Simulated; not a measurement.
# PdF6K2, PBE0: a self-consistent calculation at fixed positions

Program: an electronic-structure code (development build), plane waves with its own PAW datasets. The cell is a known structure type with other elements put in, at an estimated volume. It was generated, and needn't be a real material.

## Input

Lengths are in Å, energies in eV and positions fractional. Keys for the starting density, mixing and convergence are left out.

```yaml
crystal:
  lattice:
    - [2.887899, 5.001985, 0.0]
    - [-2.887899, 5.001985, 0.0]
    - [0.0, 0.0, 4.500647]
  atoms:
    - { symbol: Pd, position: [0.0, 0.0, 0.0] }
    - { symbol: F, position: [0.3254, 0.8373, 0.2299] }
    - { symbol: F, position: [0.8373, 0.3254, 0.2299] }
    - { symbol: F, position: [0.8373, 0.8373, 0.2299] }
    - { symbol: F, position: [0.1627, 0.1627, 0.7701] }
    - { symbol: F, position: [0.1627, 0.6746, 0.7701] }
    - { symbol: F, position: [0.6746, 0.1627, 0.7701] }
    - { symbol: K, position: [0.3333, 0.3334, 0.2955] }
    - { symbol: K, position: [0.6667, 0.6666, 0.7045] }
kpoints:
  mp_grid: { grid: [2, 2, 3], shift: [0, 0, 0] }
magnetization:
  spin_polarized: false
scf:
  occupations: { method: fermi_dirac }
hamiltonian:
  pseudopotentials: { kind: paw }
  xc: pbe0
basis:
  ecutwfc: 420
```

## Result

The hybrid ran on the mesh above. Its free energy and density were then corrected to a 4×4×4 mesh, by adding the change that a PBE run showed between the two meshes.

- Free energy: -14904.2335 eV per cell, -1656.0259 eV per atom (its zero depends on the PAW datasets)
- Valence electrons: 78
- k-points at the start of the run: 6
- Spin: not polarised

Electrons near each atom are the smooth valence density's integral over a sphere (radii in Å: Pd 1.40, F 0.96, K 1.40). The spheres may overlap, only waves up to 11 Å⁻¹ are summed, and the values aren't ionic charges.

| Atom | Electrons |
|---|---|
| Pd 1 | 17.99 |
| F 2 | 6.72 |
| F 3 | 6.72 |
| F 4 | 6.72 |
| F 5 | 6.72 |
| F 6 | 6.72 |
| F 7 | 6.72 |
| K 8 | 7.83 |
| K 9 | 7.83 |

Long-wave Fourier components of the smooth valence density, as its integral over the cell times exp(-iG·r), in electrons:

| h k l | d, Å | Re | Im |
|---|---|---|---|
| 0 1 0 | 5.002 | 15.4 | 0.00 |
| 1 0 0 | 5.002 | 15.4 | 0.00 |
| 1 1 0 | 5.002 | 15.4 | 0.00 |
| 0 0 1 | 4.501 | 15.2 | 0.00 |
| 0 1 1 | 3.346 | 14.7 | 0.00 |
| 0 1 -1 | 3.346 | 14.3 | 0.00 |
| 1 0 1 | 3.346 | 14.7 | 0.00 |
| 1 0 -1 | 3.346 | 14.3 | 0.00 |
| 1 1 1 | 3.346 | 14.3 | 0.00 |
| 1 1 -1 | 3.346 | 14.7 | 0.00 |
| 1 2 0 | 2.888 | 9.96 | 0.00 |
| 1 -1 0 | 2.888 | 9.96 | 0.00 |
| 2 1 0 | 2.888 | 9.96 | 0.00 |
| 0 2 0 | 2.501 | -9.17 | 0.00 |

This state isn't known to be the ground state.
